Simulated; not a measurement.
# Au4Te8Co4, r2SCAN: a self-consistent calculation at fixed positions

Program: an electronic-structure code (development build), plane waves with its own PAW datasets. The cell is a known structure type with other elements put in, then strained and with its atoms displaced. It was generated, and needn't be a real material.

## Input

Lengths are in Å, energies in eV and positions fractional. Keys for the starting density, mixing and convergence are left out.

```yaml
crystal:
  lattice:
    - [8.401534, -0.096233, -0.154898]
    - [-0.073952, 6.333877, -0.15319]
    - [-3.75259, -0.128668, 7.419342]
  atoms:
    - { symbol: Au, position: [0.490471, 0.496111, 0.196139] }
    - { symbol: Au, position: [0.510209, 0.977037, 0.29236] }
    - { symbol: Au, position: [0.520049, 0.513727, 0.794382] }
    - { symbol: Au, position: [0.497991, 0.032527, 0.696412] }
    - { symbol: Te, position: [0.18529, 0.740636, 0.100503] }
    - { symbol: Te, position: [0.821158, 0.236814, 0.415107] }
    - { symbol: Te, position: [0.803751, 0.270821, 0.910674] }
    - { symbol: Te, position: [0.171281, 0.753064, 0.584219] }
    - { symbol: Te, position: [0.734477, 0.727385, 0.616884] }
    - { symbol: Te, position: [0.279936, 0.230367, 0.872487] }
    - { symbol: Te, position: [0.288693, 0.261725, 0.379314] }
    - { symbol: Te, position: [0.726998, 0.776355, 0.151389] }
    - { symbol: Co, position: [0.396445, 0.655425, 0.427518] }
    - { symbol: Co, position: [0.600571, 0.136041, 0.055792] }
    - { symbol: Co, position: [0.59508, 0.326069, 0.557077] }
    - { symbol: Co, position: [0.397389, 0.840175, 0.937014] }
kpoints:
  mp_grid: { grid: [3, 3, 3], shift: [0.0, 0.5, 0.5] }
magnetization:
  spin_polarized: false
scf:
  occupations: { method: fermi_dirac }
  lower_state_search: "off"
hamiltonian:
  pseudopotentials: { kind: paw }
  xc: r2scan
basis:
  ecutwfc: 500
```

## Result

- Free energy: -129134.7265 eV per cell, -8070.9204 eV per atom (its zero depends on the PAW datasets)
- Energy extrapolated to zero smearing: -129134.4599 eV per cell
- Valence electrons: 272
- k-points at the start of the run: 14
- Spin: not polarised

Electrons near each atom are the smooth valence density's integral over a sphere (radii in Å: Au 1.40, Te 1.40, Co 1.39). The spheres may overlap, only waves up to 11 Å⁻¹ are summed, and the values aren't ionic charges.

| Atom | Electrons |
|---|---|
| Au 1 | 17.87 |
| Au 2 | 17.94 |
| Au 3 | 17.87 |
| Au 4 | 17.91 |
| Te 5 | 14.05 |
| Te 6 | 14.00 |
| Te 7 | 14.10 |
| Te 8 | 13.97 |
| Te 9 | 14.03 |
| Te 10 | 14.06 |
| Te 11 | 14.14 |
| Te 12 | 14.10 |
| Co 13 | 16.75 |
| Co 14 | 16.84 |
| Co 15 | 16.93 |
| Co 16 | 16.68 |

Long-wave Fourier components of the smooth valence density, as its integral over the cell times exp(-iG·r), in electrons:

| h k l | d, Å | Re | Im |
|---|---|---|---|
| 1 0 0 | 7.422 | -107 | 2.29 |
| 0 0 1 | 7.343 | -3.09 | -3.28 |
| 1 0 -1 | 7.160 | -0.68 | -2.37 |
| 0 1 0 | 6.327 | 2.07 | 0.47 |
| 1 -1 0 | 4.919 | -27.7 | -2.44 |
| 0 1 -1 | 4.911 | 5.03 | 2.62 |
| 1 1 -1 | 4.755 | -18.4 | -4.53 |
| 1 -1 -1 | 4.728 | -33.1 | 3.45 |
| 1 1 0 | 4.717 | 23.2 | 5.31 |
| 0 1 1 | 4.683 | 21.5 | -0.72 |
| 1 0 1 | 4.308 | -3.62 | 0.13 |
| 2 0 -1 | 4.197 | -4.94 | -2.48 |
| 1 0 -2 | 4.154 | -5.44 | 0.73 |
| 2 0 0 | 3.711 | 0.73 | -0.50 |

This state isn't known to be the ground state.
